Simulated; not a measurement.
# Ag9AuLu2, a composed functional: a self-consistent calculation at fixed positions

Program: an electronic-structure code (development build), plane waves with its own PAW datasets. The cell is a crystal's, with a point defect. It was generated, and needn't be a real material.

## Input

Lengths are in Å, energies in eV and positions fractional. Keys for the starting density, mixing and convergence are left out.

```yaml
crystal:
  lattice:
    - [5.698959, -0.06501, 0.150971]
    - [-2.90578, 4.79539, -0.033609]
    - [0.249367, 0.079871, 9.476897]
  atoms:
    - { symbol: Ag, position: [0.316095, 0.653943, 0.666883] }
    - { symbol: Ag, position: [0.71907, 0.346781, 0.135837] }
    - { symbol: Ag, position: [0.101016, 0.806008, 0.979834] }
    - { symbol: Ag, position: [0.323502, 0.118105, 0.43979] }
    - { symbol: Ag, position: [0.145266, 0.324578, 0.971079] }
    - { symbol: Au, position: [0.819647, 0.16213, 0.45919] }
    - { symbol: Ag, position: [0.653645, 0.82537, 0.926318] }
    - { symbol: Ag, position: [0.811138, 0.646518, 0.43067] }
    - { symbol: Ag, position: [0.960253, 0.962149, 0.207101] }
    - { symbol: Ag, position: [0.984129, 0.012366, 0.703586] }
    - { symbol: Lu, position: [0.351214, 0.702455, 0.243005] }
    - { symbol: Lu, position: [0.6372, 0.294654, 0.762864] }
kpoints:
  mp_grid: { grid: [4, 4, 2], shift: [0.5, 0.0, 0.5] }
magnetization:
  spin_polarized: false
scf:
  occupations: { method: gaussian, width: 0.2788 }
  lower_state_search: "off"
hamiltonian:
  pseudopotentials: { kind: paw }
  xc: { exchange: r2scan, correlation: pbesol }
basis:
  ecutwfc: 500
```

## Result

- Free energy: -111200.7673 eV per cell, -9266.7306 eV per atom (its zero depends on the PAW datasets)
- Energy extrapolated to zero smearing: -111200.6716 eV per cell
- Valence electrons: 240
- k-points at the start of the run: 16
- Spin: not polarised

Electrons near each atom are the smooth valence density's integral over a sphere (radii in Å: Ag 1.40, Au 1.40, Lu 1.40). The spheres may overlap, only waves up to 11 Å⁻¹ are summed, and the values aren't ionic charges.

| Atom | Electrons |
|---|---|
| Ag 1 | 17.90 |
| Ag 2 | 17.99 |
| Ag 3 | 18.18 |
| Ag 4 | 18.10 |
| Ag 5 | 18.12 |
| Au 6 | 17.84 |
| Ag 7 | 18.18 |
| Ag 8 | 18.13 |
| Ag 9 | 18.21 |
| Ag 10 | 18.10 |
| Lu 11 | 22.63 |
| Lu 12 | 22.59 |

Long-wave Fourier components of the smooth valence density, as its integral over the cell times exp(-iG·r), in electrons:

| h k l | d, Å | Re | Im |
|---|---|---|---|
| 0 0 1 | 9.466 | 6.79 | -3.37 |
| 1 -1 0 | 4.938 | 2.34 | 1.62 |
| 1 0 0 | 4.835 | 15.0 | 11.3 |
| 0 1 0 | 4.761 | 17.2 | 6.11 |
| 0 0 2 | 4.733 | -3.08 | 8.09 |
| 1 -1 1 | 4.445 | -3.02 | 12.6 |
| 1 0 1 | 4.404 | 4.44 | -11.1 |
| 1 -1 -1 | 4.314 | 4.80 | 6.91 |
| 0 1 1 | 4.285 | 7.72 | 9.89 |
| 0 1 -1 | 4.223 | -22.6 | 9.78 |
| 1 0 -1 | 4.214 | 11.3 | 1.26 |
| 1 -1 2 | 3.481 | 16.9 | 3.53 |
| 1 0 2 | 3.478 | 11.7 | -6.38 |
| 0 1 2 | 3.388 | 1.67 | 0.63 |

This state isn't known to be the ground state.
